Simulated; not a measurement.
# PbVO3, PBE: a self-consistent calculation at fixed positions

Program: an electronic-structure code (development build), plane waves with its own PAW datasets. The cell matches entry 4004043 of the Crystallography Open Database, at 1.048 times its volume per atom.

## Input

Lengths are in Å, energies in eV and positions fractional. Keys for the starting density, mixing and convergence are left out.

```yaml
crystal:
  lattice:
    - [3.86713, 0.0, 0.0]
    - [0.0, 3.86713, 0.0]
    - [0.0, 0.0, 4.772133]
  atoms:
    - { symbol: Pb, position: [0.0, 0.0, 0.0] }
    - { symbol: V, position: [0.5, 0.5, 0.5674] }
    - { symbol: O, position: [0.5, 0.5, 0.2102] }
    - { symbol: O, position: [0.5, 0.0, 0.6915] }
    - { symbol: O, position: [0.0, 0.5, 0.6915] }
kpoints:
  mp_grid: { grid: [5, 5, 4], shift: [0.0, 0.0, 0.5] }
magnetization:
  spin_polarized: false
scf:
  occupations: { method: fermi_dirac }
  lower_state_search: "off"
hamiltonian:
  pseudopotentials: { kind: paw }
  xc: pbe
basis:
  ecutwfc: 420
```

## Result

- Free energy: -16522.8651 eV per cell, -3304.5730 eV per atom (its zero depends on the PAW datasets)
- Energy extrapolated to zero smearing: -16522.8025 eV per cell
- Valence electrons: 45
- k-points at the start of the run: 12
- Spin: not polarised

Electrons near each atom are the smooth valence density's integral over a sphere (radii in Å: Pb 1.40, V 1.40, O 0.95). The spheres may overlap, only waves up to 11 Å⁻¹ are summed, and the values aren't ionic charges.

| Atom | Electrons |
|---|---|
| Pb 1 | 11.87 |
| V 2 | 13.11 |
| O 3 | 5.64 |
| O 4 | 5.66 |
| O 5 | 5.66 |

Long-wave Fourier components of the smooth valence density, as its integral over the cell times exp(-iG·r), in electrons:

| h k l | d, Å | Re | Im |
|---|---|---|---|
| 0 0 1 | 4.772 | -1.67 | 9.12 |
| 0 1 0 | 3.867 | -5.32 | 0.00 |
| 1 0 0 | 3.867 | -5.32 | 0.00 |
| 0 1 1 | 3.005 | 13.9 | 0.95 |
| 0 1 -1 | 3.005 | 13.9 | -0.95 |
| 1 0 1 | 3.005 | 13.9 | 0.95 |
| 1 0 -1 | 3.005 | 13.9 | -0.95 |
| 1 1 0 | 2.735 | 10.1 | 0.00 |
| 1 -1 0 | 2.735 | 10.1 | 0.00 |
| 0 0 2 | 2.386 | 1.44 | -12.0 |
| 1 1 1 | 2.373 | 2.99 | -7.78 |
| 1 1 -1 | 2.373 | 2.99 | 7.78 |
| 1 -1 1 | 2.373 | 2.99 | -7.78 |
| 1 -1 -1 | 2.373 | 2.99 | 7.78 |

This state isn't known to be the ground state.
